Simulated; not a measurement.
# O4Mn2Rb2, PBE: a self-consistent calculation at fixed positions

Program: an electronic-structure code (development build), plane waves with its own PAW datasets. The cell is a known structure type with other elements put in, at an estimated volume. It was generated, and needn't be a real material.

## Input

Lengths are in Å, energies in eV and positions fractional. Keys for the starting density, mixing and convergence are left out.

```yaml
crystal:
  lattice:
    - [0.0, 3.90346066, 3.90346066]
    - [3.90346066, 0.0, 3.90346066]
    - [3.90346066, 3.90346066, 0.0]
  atoms:
    - { symbol: O, position: [0.125, 0.125, 0.125] }
    - { symbol: O, position: [0.625, 0.125, 0.125] }
    - { symbol: O, position: [0.125, 0.125, 0.625] }
    - { symbol: O, position: [0.125, 0.625, 0.125] }
    - { symbol: Mn, position: [0.0, 0.0, 0.0], spin: 4.5, spin_axis: [0.70711, 0.70711, 0.0] }
    - { symbol: Mn, position: [0.25, 0.25, 0.25], spin: -4.5, spin_axis: [0.70711, 0.70711, 0.0] }
    - { symbol: Rb, position: [0.5, 0.5, 0.5] }
    - { symbol: Rb, position: [0.75, 0.75, 0.75] }
kpoints:
  mp_grid: { grid: [4, 4, 4], shift: [0.0, 0.0, 0.0] }
magnetization:
  noncollinear: true
  spin_orbit: false
scf:
  occupations: { method: fermi_dirac }
hamiltonian:
  pseudopotentials: { kind: paw }
  xc: pbe
basis:
  ecutwfc: 420
```

## Result

- Free energy: -16602.0233 eV per cell, -2075.2529 eV per atom (its zero depends on the PAW datasets)
- Energy extrapolated to zero smearing: -16601.9442 eV per cell
- Valence electrons: 72
- k-points at the start of the run: 8
- Spin: spinor wavefunctions
- Total spin moment of the cell: about (0.0, 0.0, 0.0) μB

Electrons near each atom are the smooth valence density's integral over a sphere (radii in Å: O 0.95, Mn 1.40, Rb 1.40). The spheres may overlap, only waves up to 11 Å⁻¹ are summed, and the values aren't ionic charges. The spin moments are the program's own, under a smooth weight round each atom that overlaps its neighbours', so an atom can show some of a neighbour's spin and they needn't add up to the total.

| Atom | Electrons | Spin moment (x, y, z), μB |
|---|---|---|
| O 1 | 5.89 | 0.00, 0.00, 0.00 |
| O 2 | 5.89 | 0.00, 0.00, 0.00 |
| O 3 | 5.89 | 0.00, 0.00, 0.00 |
| O 4 | 5.89 | 0.00, 0.00, 0.00 |
| Mn 5 | 17.56 | 1.15, 1.15, 0.00 |
| Mn 6 | 17.56 | -1.15, -1.15, 0.00 |
| Rb 7 | 7.49 | 0.00, 0.00, 0.00 |
| Rb 8 | 7.49 | 0.00, 0.00, 0.00 |

Long-wave Fourier components of the smooth valence density, as its integral over the cell times exp(-iG·r), in electrons:

| h k l | d, Å | Re | Im |
|---|---|---|---|
| 0 1 0 | 4.507 | 14.0 | -14.0 |
| 1 0 0 | 4.507 | 14.0 | -14.0 |
| 1 1 1 | 4.507 | 14.0 | 14.0 |
| 0 0 1 | 4.507 | 14.0 | -14.0 |
| 1 2 1 | 2.760 | 27.0 | 0.00 |
| 1 -1 0 | 2.760 | 27.0 | 0.00 |
| 2 1 1 | 2.760 | 27.0 | 0.00 |
| 0 1 -1 | 2.760 | 27.0 | 0.00 |
| 1 0 -1 | 2.760 | 27.0 | 0.00 |
| 1 1 2 | 2.760 | 27.0 | 0.00 |
| 1 2 0 | 2.354 | 0.70 | 0.70 |
| 2 1 0 | 2.354 | 0.70 | 0.70 |
| 2 2 1 | 2.354 | 0.70 | -0.70 |
| 0 2 1 | 2.354 | 0.70 | 0.70 |

This state isn't known to be the ground state.
